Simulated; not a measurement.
# La4O4F4, r2SCAN: a self-consistent calculation at fixed positions

Program: an electronic-structure code (development build), plane waves with its own PAW datasets. The cell is disordered. It was generated, and needn't be a real material.

## Input

Lengths are in Å, energies in eV and positions fractional. Keys for the starting density, mixing and convergence are left out.

```yaml
crystal:
  lattice:
    - [6.259376, 0.222606, 0.036928]
    - [-0.204508, 5.817548, 0.10967]
    - [-0.636606, 0.596286, 5.993206]
  atoms:
    - { symbol: La, position: [0.69399, 0.028705, 0.802487] }
    - { symbol: La, position: [0.635046, 0.921611, 0.308763] }
    - { symbol: La, position: [0.981399, 0.516456, 0.623619] }
    - { symbol: La, position: [0.144229, 0.19386, 0.14009] }
    - { symbol: O, position: [0.097006, 0.854961, 0.868509] }
    - { symbol: O, position: [0.10106, 0.655106, 0.221334] }
    - { symbol: O, position: [0.266318, 0.072596, 0.751424] }
    - { symbol: O, position: [0.836621, 0.639396, 0.079473] }
    - { symbol: F, position: [0.275854, 0.863674, 0.536977] }
    - { symbol: F, position: [0.796347, 0.382283, 0.2487] }
    - { symbol: F, position: [0.052578, 0.06544, 0.548555] }
    - { symbol: F, position: [0.322514, 0.275108, 0.531557] }
kpoints:
  mp_grid: { grid: [3, 3, 3], shift: [0.5, 0.5, 0.0] }
magnetization:
  spin_polarized: false
scf:
  occupations: { method: fermi_dirac }
  lower_state_search: "off"
hamiltonian:
  pseudopotentials: { kind: paw }
  xc: r2scan
basis:
  ecutwfc: 500
```

## Result

- Free energy: -30562.9729 eV per cell, -2546.9144 eV per atom (its zero depends on the PAW datasets)
- Energy extrapolated to zero smearing: -30562.8453 eV per cell
- Valence electrons: 96
- k-points at the start of the run: 14
- Spin: not polarised

Electrons near each atom are the smooth valence density's integral over a sphere (radii in Å: La 1.40, O 0.95, F 0.96). The spheres may overlap, only waves up to 11 Å⁻¹ are summed, and the values aren't ionic charges.

| Atom | Electrons |
|---|---|
| La 1 | 8.31 |
| La 2 | 8.30 |
| La 3 | 8.09 |
| La 4 | 8.11 |
| O 5 | 5.48 |
| O 6 | 5.42 |
| O 7 | 5.48 |
| O 8 | 5.45 |
| F 9 | 6.72 |
| F 10 | 6.72 |
| F 11 | 6.76 |
| F 12 | 6.72 |

Long-wave Fourier components of the smooth valence density, as its integral over the cell times exp(-iG·r), in electrons:

| h k l | d, Å | Re | Im |
|---|---|---|---|
| 1 0 0 | 6.234 | 20.7 | -7.19 |
| 0 0 1 | 5.984 | -10.3 | -0.76 |
| 0 1 0 | 5.779 | 16.1 | -1.82 |
| 1 0 -1 | 4.542 | -6.99 | 11.7 |
| 0 1 1 | 4.434 | -2.89 | 18.3 |
| 1 1 0 | 4.264 | -12.9 | -6.27 |
| 1 -1 0 | 4.213 | -4.46 | -12.3 |
| 1 0 1 | 4.123 | 12.9 | 10.9 |
| 0 1 -1 | 3.926 | -4.76 | -7.98 |
| 1 -1 -1 | 3.724 | -3.84 | -5.83 |
| 1 1 1 | 3.512 | -3.32 | 7.88 |
| 1 1 -1 | 3.435 | 1.66 | 0.69 |
| 1 -1 1 | 3.220 | 4.14 | 2.25 |
| 2 0 0 | 3.117 | -13.4 | -7.81 |

This state isn't known to be the ground state.
